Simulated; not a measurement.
# N3Te3La3, a composed functional: a self-consistent calculation at fixed positions

Program: an electronic-structure code (development build), plane waves with its own PAW datasets. The cell is a known structure type with other elements put in, at an estimated volume. It was generated, and needn't be a real material.

## Input

Lengths are in Å, energies in eV and positions fractional. Keys for the starting density, mixing and convergence are left out.

```yaml
crystal:
  lattice:
    - [7.594198, 0.0, 0.0]
    - [-3.797099, 6.57677, 0.0]
    - [0.0, 0.0, 4.240839]
  atoms:
    - { symbol: "N", position: [0.0, 0.0, 0.5] }
    - { symbol: Te, position: [0.245, 0.0, 0.0] }
    - { symbol: Te, position: [0.755, 0.755, 0.0] }
    - { symbol: Te, position: [0.0, 0.245, 0.0] }
    - { symbol: "N", position: [0.3333, 0.6667, 0.0] }
    - { symbol: "N", position: [0.6667, 0.3333, 0.0] }
    - { symbol: La, position: [0.585, 0.0, 0.5] }
    - { symbol: La, position: [0.415, 0.415, 0.5] }
    - { symbol: La, position: [0.0, 0.585, 0.5] }
kpoints:
  mp_grid: { grid: [2, 2, 3], shift: [0, 0, 0] }
magnetization:
  spin_polarized: false
scf:
  occupations: { method: fermi_dirac, width: 0.0322 }
hamiltonian:
  pseudopotentials: { kind: paw }
  xc: { exchange: pbe, correlation: pbe, exx: { coeff: 0.284 } }
basis:
  ecutwfc: 420
```

## Result

The hybrid ran on the mesh above. Its free energy and density were then corrected to a 3×3×4 mesh, by adding the change that a PBE run showed between the two meshes.

- Free energy: -40863.1038 eV per cell, -4540.3449 eV per atom (its zero depends on the PAW datasets)
- Valence electrons: 96
- k-points at the start of the run: 6
- Spin: not polarised

Electrons near each atom are the smooth valence density's integral over a sphere (radii in Å: N 1.02, Te 1.40, La 1.40). The spheres may overlap, only waves up to 11 Å⁻¹ are summed, and the values aren't ionic charges.

| Atom | Electrons |
|---|---|
| N 1 | 4.38 |
| Te 2 | 14.04 |
| Te 3 | 14.04 |
| Te 4 | 14.04 |
| N 5 | 4.41 |
| N 6 | 4.41 |
| La 7 | 8.02 |
| La 8 | 8.02 |
| La 9 | 8.02 |

Long-wave Fourier components of the smooth valence density, as its integral over the cell times exp(-iG·r), in electrons:

| h k l | d, Å | Re | Im |
|---|---|---|---|
| 1 0 0 | 6.577 | 8.77 | 0.00 |
| 0 1 0 | 6.577 | 8.77 | 0.00 |
| 1 -1 0 | 6.577 | 8.77 | 0.00 |
| 0 0 1 | 4.241 | 21.5 | 0.00 |
| 1 1 0 | 3.797 | -5.39 | -11.3 |
| 2 -1 0 | 3.797 | -5.40 | 11.3 |
| 1 -2 0 | 3.797 | -5.40 | -11.3 |
| 0 1 1 | 3.564 | 7.10 | 0.00 |
| 0 1 -1 | 3.564 | 7.10 | 0.00 |
| 1 0 1 | 3.564 | 7.10 | 0.00 |
| 1 0 -1 | 3.564 | 7.10 | 0.00 |
| 1 -1 1 | 3.564 | 7.09 | 0.00 |
| 1 -1 -1 | 3.564 | 7.09 | 0.00 |
| 2 0 0 | 3.288 | -1.39 | 0.00 |

This state isn't known to be the ground state.
